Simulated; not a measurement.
# CaIO2, r2SCAN: a self-consistent calculation at fixed positions

Program: an electronic-structure code (development build), plane waves with its own PAW datasets. The cell is a known structure type with other elements put in, at an estimated volume. It was generated, and needn't be a real material.

## Input

Lengths are in Å, energies in eV and positions fractional. Keys for the starting density, mixing and convergence are left out.

```yaml
crystal:
  lattice:
    - [3.262209, 1.898052, 0.0]
    - [3.262209, -1.898052, 0.0]
    - [0.14209, 0.0, -6.460174]
  atoms:
    - { symbol: Ca, position: [0.0, 0.0, 0.0] }
    - { symbol: I, position: [0.5, 0.5, 0.5] }
    - { symbol: O, position: [0.3343, 0.3343, 0.2067] }
    - { symbol: O, position: [0.6657, 0.6657, 0.7933] }
kpoints:
  mp_grid: { grid: [6, 6, 3], shift: [0.0, 0.0, 0.0] }
magnetization:
  spin_polarized: false
scf:
  occupations: { method: fermi_dirac, width: 0.0422 }
  lower_state_search: "off"
hamiltonian:
  pseudopotentials: { kind: paw }
  xc: r2scan
basis:
  ecutwfc: 500
```

## Result

- Free energy: -10487.2020 eV per cell, -2621.8005 eV per atom (its zero depends on the PAW datasets)
- Energy extrapolated to zero smearing: -10487.1844 eV per cell
- Valence electrons: 39
- k-points at the start of the run: 34
- Spin: not polarised

Electrons near each atom are the smooth valence density's integral over a sphere (radii in Å: Ca 1.40, I 1.40, O 0.95). The spheres may overlap, only waves up to 11 Å⁻¹ are summed, and the values aren't ionic charges.

| Atom | Electrons |
|---|---|
| Ca 1 | 8.32 |
| I 2 | 14.90 |
| O 3 | 5.55 |
| O 4 | 5.55 |

Long-wave Fourier components of the smooth valence density, as its integral over the cell times exp(-iG·r), in electrons:

| h k l | d, Å | Re | Im |
|---|---|---|---|
| 0 0 1 | 6.460 | -3.34 | 0.00 |
| 0 1 0 | 3.281 | -9.51 | 0.00 |
| 1 0 0 | 3.281 | -9.51 | 0.00 |
| 1 1 0 | 3.261 | 11.9 | 0.00 |
| 0 0 2 | 3.230 | 8.53 | 0.00 |
| 0 1 1 | 2.938 | 6.72 | 0.00 |
| 1 0 1 | 2.938 | 6.72 | 0.00 |
| 1 1 1 | 2.938 | 1.91 | 0.00 |
| 0 1 -1 | 2.912 | 21.2 | 0.00 |
| 1 0 -1 | 2.912 | 21.2 | 0.00 |
| 1 1 -1 | 2.886 | -12.6 | 0.00 |
| 1 1 2 | 2.321 | 18.9 | 0.00 |
| 0 1 2 | 2.315 | -3.64 | 0.00 |
| 1 0 2 | 2.315 | -3.64 | 0.00 |

This state isn't known to be the ground state.
